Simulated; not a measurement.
# C4K4Pd2, r2SCAN: a self-consistent calculation at fixed positions

Program: an electronic-structure code (development build), plane waves with its own PAW datasets. The cell is a slab in vacuum. It was generated, and needn't be a real material.

## Input

Lengths are in Å, energies in eV and positions fractional. Keys for the starting density, mixing and convergence are left out.

```yaml
crystal:
  lattice:
    - [5.083639, 0.0, 0.0]
    - [2.488663, -6.81686, 0.0]
    - [0.0, 0.0, 18.362557]
  atoms:
    - { symbol: C, position: [0.163806, 0.853139, 0.103692] }
    - { symbol: C, position: [0.446312, 0.266128, 0.287154] }
    - { symbol: C, position: [0.235569, 0.71475, 0.14954] }
    - { symbol: C, position: [0.513652, 0.119834, 0.332835] }
    - { symbol: K, position: [0.566715, 0.048522, 0.147304] }
    - { symbol: K, position: [0.834044, 0.471316, 0.332632] }
    - { symbol: K, position: [0.838935, 0.507852, 0.105621] }
    - { symbol: K, position: [0.122227, 0.930677, 0.291839] }
    - { symbol: Pd, position: [0.06607, 0.07298, 0.036985] }
    - { symbol: Pd, position: [0.345727, 0.482597, 0.220588] }
kpoints:
  mp_grid: { grid: [4, 3, 1], shift: [0.5, 0.5, 0.0] }
magnetization:
  spin_polarized: false
scf:
  occupations: { method: fermi_dirac }
  lower_state_search: "off"
hamiltonian:
  pseudopotentials: { kind: paw }
  xc: r2scan
basis:
  ecutwfc: 500
```

## Result

- Free energy: -21145.3201 eV per cell, -2114.5320 eV per atom (its zero depends on the PAW datasets)
- Energy extrapolated to zero smearing: -21145.3199 eV per cell
- Valence electrons: 88
- k-points at the start of the run: 6
- Spin: not polarised

Electrons near each atom are the smooth valence density's integral over a sphere (radii in Å: C 1.06, K 1.40, Pd 1.40). The spheres may overlap, only waves up to 11 Å⁻¹ are summed, and the values aren't ionic charges.

| Atom | Electrons |
|---|---|
| C 1 | 4.27 |
| C 2 | 4.26 |
| C 3 | 4.25 |
| C 4 | 4.00 |
| K 5 | 7.85 |
| K 6 | 7.82 |
| K 7 | 7.83 |
| K 8 | 7.83 |
| Pd 9 | 17.36 |
| Pd 10 | 17.65 |

Long-wave Fourier components of the smooth valence density, as its integral over the cell times exp(-iG·r), in electrons:

| h k l | d, Å | Re | Im |
|---|---|---|---|
| 0 0 1 | 18.363 | 28.8 | -63.1 |
| 0 0 2 | 9.181 | -17.9 | -20.9 |
| 0 1 0 | 6.817 | 1.52 | -8.89 |
| 0 1 1 | 6.391 | 7.22 | 6.71 |
| 0 1 -1 | 6.391 | 15.8 | -10.4 |
| 0 0 3 | 6.121 | 7.76 | -2.50 |
| 0 1 2 | 5.473 | 25.3 | -3.98 |
| 0 1 -2 | 5.473 | 17.8 | 0.41 |
| 1 0 0 | 4.775 | 6.19 | -15.9 |
| 1 1 0 | 4.751 | 15.3 | -1.24 |
| 1 0 1 | 4.622 | -0.63 | -2.78 |
| 1 0 -1 | 4.622 | 24.2 | -12.7 |
| 1 1 1 | 4.600 | 18.6 | -16.9 |
| 1 1 -1 | 4.600 | 1.10 | 0.39 |

This state isn't known to be the ground state.
